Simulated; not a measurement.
# NU, HSE06: a self-consistent calculation at fixed positions

Program: an electronic-structure code (development build), plane waves with its own PAW datasets. The cell is a known structure type with other elements put in, at an estimated volume. It was generated, and needn't be a real material.

## Input

Lengths are in Å, energies in eV and positions fractional. Keys for the starting density, mixing and convergence are left out.

```yaml
crystal:
  lattice:
    - [0.0, 2.485125, 2.485125]
    - [2.485125, 0.0, 2.485125]
    - [2.485125, 2.485125, 0.0]
  atoms:
    - { symbol: "N", position: [0.0, 0.0, 0.0], spin: 0.0 }
    - { symbol: U, position: [0.5, 0.5, 0.5], spin: 2.0 }
kpoints:
  mp_grid: { grid: [6, 6, 6], shift: [0, 0, 0] }
magnetization:
  spin_polarized: true
scf:
  occupations: { method: gaussian, width: 0.0925 }
hamiltonian:
  pseudopotentials: { kind: paw }
  xc: hse06
basis:
  ecutwfc: 420
```

## Result

- Free energy: -14476.6382 eV per cell, -7238.3191 eV per atom (its zero depends on the PAW datasets)
- Energy extrapolated to zero smearing: -14476.6376 eV per cell
- Valence electrons: 19
- k-points at the start of the run: 16
- Spin: collinear
- Total spin moment of the cell: about 2.1 μB

Electrons near each atom are the smooth valence density's integral over a sphere (radii in Å: N 1.02, U 1.40). The spheres may overlap, only waves up to 11 Å⁻¹ are summed, and the values aren't ionic charges. The spin moments are the program's own, from other spheres that don't overlap.

| Atom | Electrons | Spin moment, μB |
|---|---|---|
| N 1 | 4.92 | -0.08 |
| U 2 | 10.97 | 1.77 |

Long-wave Fourier components of the smooth valence density, as the integral over the cell of the density times exp(-iG·r), in electrons:

| h k l | d, Å | Re | Im |
|---|---|---|---|
| 0 0 1 | 2.870 | -1.70 | 0.00 |
| 0 1 0 | 2.870 | -1.70 | 0.00 |
| 1 0 0 | 2.870 | -1.70 | 0.00 |
| 1 1 1 | 2.870 | -1.70 | 0.00 |
| 0 1 1 | 2.485 | 6.65 | 0.00 |
| 1 0 1 | 2.485 | 6.65 | 0.00 |
| 1 1 0 | 2.485 | 6.63 | 0.00 |
| 0 1 -1 | 1.757 | 2.60 | 0.00 |
| 1 0 -1 | 1.757 | 2.60 | 0.00 |
| 1 1 2 | 1.757 | 2.73 | 0.00 |
| 1 2 1 | 1.757 | 2.60 | 0.00 |
| 1 -1 0 | 1.757 | 2.73 | 0.00 |
| 2 1 1 | 1.757 | 2.60 | 0.00 |
| 0 1 2 | 1.499 | 0.69 | 0.00 |

A later search on this cell and these settings reached a lower state, so the state above isn't the ground state. An open f shell has many self-consistent states, and a run often ends in a higher one.
